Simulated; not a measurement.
# Th2O8Si2, r2SCAN: a self-consistent calculation at fixed positions

Program: an electronic-structure code (development build), plane waves with its own PAW datasets. The cell matches entry 1532284 of the Crystallography Open Database, at 0.974 times its volume per atom.

## Input

Lengths are in Å, energies in eV and positions fractional. Keys for the starting density, mixing and convergence are left out.

```yaml
crystal:
  lattice:
    - [-3.46882204, 3.46882204, 3.13185076]
    - [3.46882204, -3.46882204, 3.13185076]
    - [3.46882204, 3.46882204, -3.13185076]
  atoms:
    - { symbol: Th, position: [0.0, 0.0, 0.0] }
    - { symbol: Th, position: [0.75, 0.25, 0.5] }
    - { symbol: O, position: [0.513, 0.347, 0.166] }
    - { symbol: O, position: [0.097, 0.431, 0.334] }
    - { symbol: O, position: [0.181, 0.347, 0.834] }
    - { symbol: O, position: [0.097, 0.763, 0.666] }
    - { symbol: O, position: [0.237, 0.903, 0.334] }
    - { symbol: O, position: [0.653, 0.487, 0.834] }
    - { symbol: O, position: [0.569, 0.903, 0.666] }
    - { symbol: O, position: [0.653, 0.819, 0.166] }
    - { symbol: Si, position: [0.5, 0.5, 0.0] }
    - { symbol: Si, position: [0.25, 0.75, 0.5] }
kpoints:
  mp_grid: { grid: [4, 4, 4], shift: [0.5, 0.5, 0.5] }
magnetization:
  spin_polarized: false
scf:
  occupations: { method: fermi_dirac }
  lower_state_search: "off"
hamiltonian:
  pseudopotentials: { kind: paw }
  xc: r2scan
basis:
  ecutwfc: 500
```

## Result

- Free energy: -32334.8307 eV per cell, -2694.5692 eV per atom (its zero depends on the PAW datasets)
- Energy extrapolated to zero smearing: -32334.8307 eV per cell
- Valence electrons: 80
- k-points at the start of the run: 11
- Spin: not polarised

Electrons near each atom are the smooth valence density's integral over a sphere (radii in Å: Th 1.40, O 0.95, Si 1.40). The spheres may overlap, only waves up to 11 Å⁻¹ are summed, and the values aren't ionic charges.

| Atom | Electrons |
|---|---|
| Th 1 | 8.50 |
| Th 2 | 8.50 |
| O 3 | 6.01 |
| O 4 | 6.01 |
| O 5 | 6.01 |
| O 6 | 6.01 |
| O 7 | 6.01 |
| O 8 | 6.01 |
| O 9 | 6.01 |
| O 10 | 6.01 |
| Si 11 | 10.01 |
| Si 12 | 10.01 |

Long-wave Fourier components of the smooth valence density, as its integral over the cell times exp(-iG·r), in electrons:

| h k l | d, Å | Re | Im |
|---|---|---|---|
| 0 1 0 | 4.649 | -0.08 | 0.08 |
| 0 1 -1 | 4.649 | -0.08 | -0.08 |
| 1 0 0 | 4.649 | -0.08 | -0.08 |
| 1 0 -1 | 4.649 | -0.08 | 0.08 |
| 1 -1 1 | 3.469 | 22.6 | 0.00 |
| 1 -1 -1 | 3.469 | 22.6 | 0.00 |
| 0 1 1 | 2.780 | -4.63 | -4.63 |
| 0 1 -2 | 2.780 | -4.63 | 4.63 |
| 1 0 1 | 2.780 | -4.63 | 4.63 |
| 1 0 -2 | 2.780 | -4.63 | -4.63 |
| 1 -2 0 | 2.780 | -4.63 | 4.63 |
| 1 -2 1 | 2.780 | -4.63 | -4.63 |
| 2 -1 0 | 2.780 | -4.63 | 4.63 |
| 2 -1 -1 | 2.780 | -4.63 | -4.63 |

This state isn't known to be the ground state.
